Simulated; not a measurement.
# Cl8Ho4Zn2, BLYP: a self-consistent calculation at fixed positions

Program: an electronic-structure code (development build), plane waves with its own PAW datasets. The cell is a known structure type with other elements put in, then strained and with its atoms displaced. It was generated, and needn't be a real material.

## Input

Lengths are in Å, energies in eV and positions fractional. Keys for the starting density, mixing and convergence are left out.

```yaml
crystal:
  lattice:
    - [-0.022282, 5.481364, 5.720134]
    - [5.350247, 0.139528, 5.558323]
    - [5.51255, 5.481857, -0.022775]
  atoms:
    - { symbol: Cl, position: [0.255135, 0.251286, 0.253679] }
    - { symbol: Cl, position: [0.251933, 0.744738, 0.751978] }
    - { symbol: Cl, position: [0.244272, 0.25578, 0.745704] }
    - { symbol: Cl, position: [0.756701, 0.258646, 0.741782] }
    - { symbol: Cl, position: [0.743568, 0.251025, 0.256504] }
    - { symbol: Cl, position: [0.740095, 0.744401, 0.750171] }
    - { symbol: Cl, position: [0.248089, 0.746768, 0.253723] }
    - { symbol: Cl, position: [0.752398, 0.742094, 0.257275] }
    - { symbol: Ho, position: [0.498843, 0.500013, 0.499691] }
    - { symbol: Ho, position: [0.00266, 0.502123, 0.494802] }
    - { symbol: Ho, position: [0.50677, 0.505484, 0.996888] }
    - { symbol: Ho, position: [0.503035, 0.998437, 0.492733] }
    - { symbol: Zn, position: [0.126178, 0.127228, 0.124802] }
    - { symbol: Zn, position: [0.882737, 0.874156, 0.873807] }
kpoints:
  mp_grid: { grid: [3, 3, 3], shift: [0.5, 0.5, 0.5] }
magnetization:
  spin_polarized: false
scf:
  occupations: { method: fermi_dirac }
  lower_state_search: "off"
hamiltonian:
  pseudopotentials: { kind: paw }
  xc: blyp
basis:
  ecutwfc: 420
```

## Result

- Free energy: -60711.3318 eV per cell, -4336.5237 eV per atom (its zero depends on the PAW datasets)
- Energy extrapolated to zero smearing: -60710.0000 eV per cell
- Valence electrons: 164
- k-points at the start of the run: 14
- Spin: not polarised

Electrons near each atom are the smooth valence density's integral over a sphere (radii in Å: Cl 1.28, Ho 1.40, Zn 1.40). The spheres may overlap, only waves up to 11 Å⁻¹ are summed, and the values aren't ionic charges.

| Atom | Electrons |
|---|---|
| Cl 1 | 6.35 |
| Cl 2 | 6.34 |
| Cl 3 | 6.33 |
| Cl 4 | 6.35 |
| Cl 5 | 6.34 |
| Cl 6 | 6.35 |
| Cl 7 | 6.36 |
| Cl 8 | 6.35 |
| Ho 9 | 19.11 |
| Ho 10 | 19.13 |
| Ho 11 | 19.11 |
| Ho 12 | 19.12 |
| Zn 13 | 11.32 |
| Zn 14 | 11.31 |

Long-wave Fourier components of the smooth valence density, as its integral over the cell times exp(-iG·r), in electrons:

| h k l | d, Å | Re | Im |
|---|---|---|---|
| 0 0 1 | 6.420 | -23.1 | -1.04 |
| 1 0 0 | 6.413 | -21.8 | 0.26 |
| 1 1 1 | 6.387 | 23.4 | -0.08 |
| 0 1 0 | 6.171 | -23.3 | 0.99 |
| 1 1 0 | 5.647 | 0.11 | -1.14 |
| 0 1 1 | 5.439 | -0.28 | -0.26 |
| 1 0 1 | 5.409 | 0.41 | 0.62 |
| 1 0 -1 | 3.985 | 19.4 | -0.38 |
| 2 1 1 | 3.958 | -19.3 | 2.99 |
| 1 1 2 | 3.887 | -19.2 | -1.54 |
| 0 1 -1 | 3.857 | 19.3 | 1.25 |
| 1 2 1 | 3.853 | -19.2 | 2.80 |
| 1 -1 0 | 3.786 | 19.1 | 0.10 |
| 2 1 0 | 3.428 | -40.5 | 2.56 |

This state isn't known to be the ground state.
